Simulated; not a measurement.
# As2Mn2Rb2, a composed functional: a self-consistent calculation at fixed positions

Program: an electronic-structure code (development build), plane waves with its own PAW datasets. The cell matches entry 1521904 of the Crystallography Open Database, at 1.038 times its volume per atom.

## Input

Lengths are in Å, energies in eV and positions fractional. Keys for the starting density, mixing and convergence are left out.

```yaml
crystal:
  lattice:
    - [4.454873, 0.0, 0.0]
    - [0.0, 4.454873, 0.0]
    - [0.0, 0.0, 8.164567]
  atoms:
    - { symbol: As, position: [0.0, 0.5, 0.1884] }
    - { symbol: As, position: [0.5, 0.0, 0.8116] }
    - { symbol: Mn, position: [0.0, 0.0, 0.0] }
    - { symbol: Mn, position: [0.5, 0.5, 0.0] }
    - { symbol: Rb, position: [0.0, 0.5, 0.6434] }
    - { symbol: Rb, position: [0.5, 0.0, 0.3566] }
kpoints:
  mp_grid: { grid: [4, 4, 3], shift: [0.0, 0.0, 0.0] }
magnetization:
  spin_polarized: false
scf:
  occupations: { method: fermi_dirac }
  lower_state_search: "off"
hamiltonian:
  pseudopotentials: { kind: paw }
  xc: { exchange: pbe, correlation: lda }
basis:
  ecutwfc: 420
```

## Result

- Free energy: -24255.2057 eV per cell, -4042.5343 eV per atom (its zero depends on the PAW datasets)
- Energy extrapolated to zero smearing: -24255.0308 eV per cell
- Valence electrons: 78
- k-points at the start of the run: 12
- Spin: not polarised

Electrons near each atom are the smooth valence density's integral over a sphere (radii in Å: As 1.40, Mn 1.40, Rb 1.40). The spheres may overlap, only waves up to 11 Å⁻¹ are summed, and the values aren't ionic charges.

| Atom | Electrons |
|---|---|
| As 1 | 14.05 |
| As 2 | 14.05 |
| Mn 3 | 14.11 |
| Mn 4 | 14.11 |
| Rb 5 | 7.49 |
| Rb 6 | 7.49 |

Long-wave Fourier components of the smooth valence density, as the integral over the cell of the density times exp(-iG·r), in electrons:

| h k l | d, Å | Re | Im |
|---|---|---|---|
| 0 0 1 | 8.165 | 29.4 | 0.00 |
| 0 0 2 | 4.082 | 4.29 | 0.00 |
| 0 1 1 | 3.911 | 0.00 | 13.2 |
| 0 1 -1 | 3.911 | 0.00 | -13.2 |
| 1 0 1 | 3.911 | 0.00 | -13.2 |
| 1 0 -1 | 3.911 | 0.00 | 13.2 |
| 1 1 0 | 3.150 | -8.37 | 0.00 |
| 1 -1 0 | 3.150 | -8.37 | 0.00 |
| 0 1 2 | 3.010 | 0.00 | 22.2 |
| 0 1 -2 | 3.010 | 0.00 | -22.2 |
| 1 0 2 | 3.010 | 0.00 | -22.2 |
| 1 0 -2 | 3.010 | 0.00 | 22.2 |
| 1 1 1 | 2.939 | 18.3 | 0.00 |
| 1 1 -1 | 2.939 | 18.3 | 0.00 |

This state isn't known to be the ground state. Spin polarisation was switched off, and a magnetic state may lie much lower.
